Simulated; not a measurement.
# FeF6Rb2Na, a composed functional: a self-consistent calculation at fixed positions

Program: an electronic-structure code (development build), plane waves with its own PAW datasets. The cell matches entry 1518172 of the Crystallography Open Database, at 1.037 times its volume per atom.

## Input

Lengths are in Å, energies in eV and positions fractional. Keys for the starting density, mixing and convergence are left out.

```yaml
crystal:
  lattice:
    - [0.0, 4.28313424, 4.28313424]
    - [4.28313424, 0.0, 4.28313424]
    - [4.28313424, 4.28313424, 0.0]
  atoms:
    - { symbol: Fe, position: [0.0, 0.0, 0.0] }
    - { symbol: F, position: [0.7716, 0.2284, 0.2284] }
    - { symbol: F, position: [0.2284, 0.7716, 0.2284] }
    - { symbol: F, position: [0.2284, 0.7716, 0.7716] }
    - { symbol: F, position: [0.7716, 0.2284, 0.7716] }
    - { symbol: F, position: [0.2284, 0.2284, 0.7716] }
    - { symbol: F, position: [0.7716, 0.7716, 0.2284] }
    - { symbol: Rb, position: [0.25, 0.25, 0.25] }
    - { symbol: Rb, position: [0.75, 0.75, 0.75] }
    - { symbol: Na, position: [0.5, 0.5, 0.5] }
kpoints:
  mp_grid: { grid: [4, 4, 4], shift: [0.0, 0.0, 0.0] }
magnetization:
  spin_polarized: false
scf:
  occupations: { method: fermi_dirac, width: 0.0435 }
  lower_state_search: "off"
hamiltonian:
  pseudopotentials: { kind: paw }
  xc: { exchange: { rpw86: 0.66, slater: 0.34 }, correlation: pbe }
basis:
  ecutwfc: 420
```

## Result

- Free energy: -17274.1136 eV per cell, -1727.4114 eV per atom (its zero depends on the PAW datasets)
- Energy extrapolated to zero smearing: -17274.0580 eV per cell
- Valence electrons: 85
- k-points at the start of the run: 8
- Spin: not polarised

Electrons near each atom are the smooth valence density's integral over a sphere (radii in Å: Fe 1.40, F 0.96, Rb 1.40, Na 1.40). The spheres may overlap, only waves up to 11 Å⁻¹ are summed, and the values aren't ionic charges.

| Atom | Electrons |
|---|---|
| Fe 1 | 16.13 |
| F 2 | 6.66 |
| F 3 | 6.66 |
| F 4 | 6.66 |
| F 5 | 6.66 |
| F 6 | 6.66 |
| F 7 | 6.66 |
| Rb 8 | 7.45 |
| Rb 9 | 7.45 |
| Na 10 | 8.36 |

Long-wave Fourier components of the smooth valence density, as its integral over the cell times exp(-iG·r), in electrons:

| h k l | d, Å | Re | Im |
|---|---|---|---|
| 0 0 1 | 4.946 | 11.2 | 0.00 |
| 0 1 0 | 4.946 | 11.2 | 0.00 |
| 1 0 0 | 4.946 | 11.2 | 0.00 |
| 1 1 1 | 4.946 | 11.2 | 0.00 |
| 0 1 1 | 4.283 | 21.8 | 0.00 |
| 1 0 1 | 4.283 | 21.8 | 0.00 |
| 1 1 0 | 4.283 | 21.8 | 0.00 |
| 0 1 -1 | 3.029 | 16.1 | 0.00 |
| 1 0 -1 | 3.029 | 16.1 | 0.00 |
| 1 1 2 | 3.029 | 16.1 | 0.00 |
| 1 2 1 | 3.029 | 16.1 | 0.00 |
| 1 -1 0 | 3.029 | 16.1 | 0.00 |
| 2 1 1 | 3.029 | 16.1 | 0.00 |
| 0 1 2 | 2.583 | 2.76 | 0.00 |

This state isn't known to be the ground state.
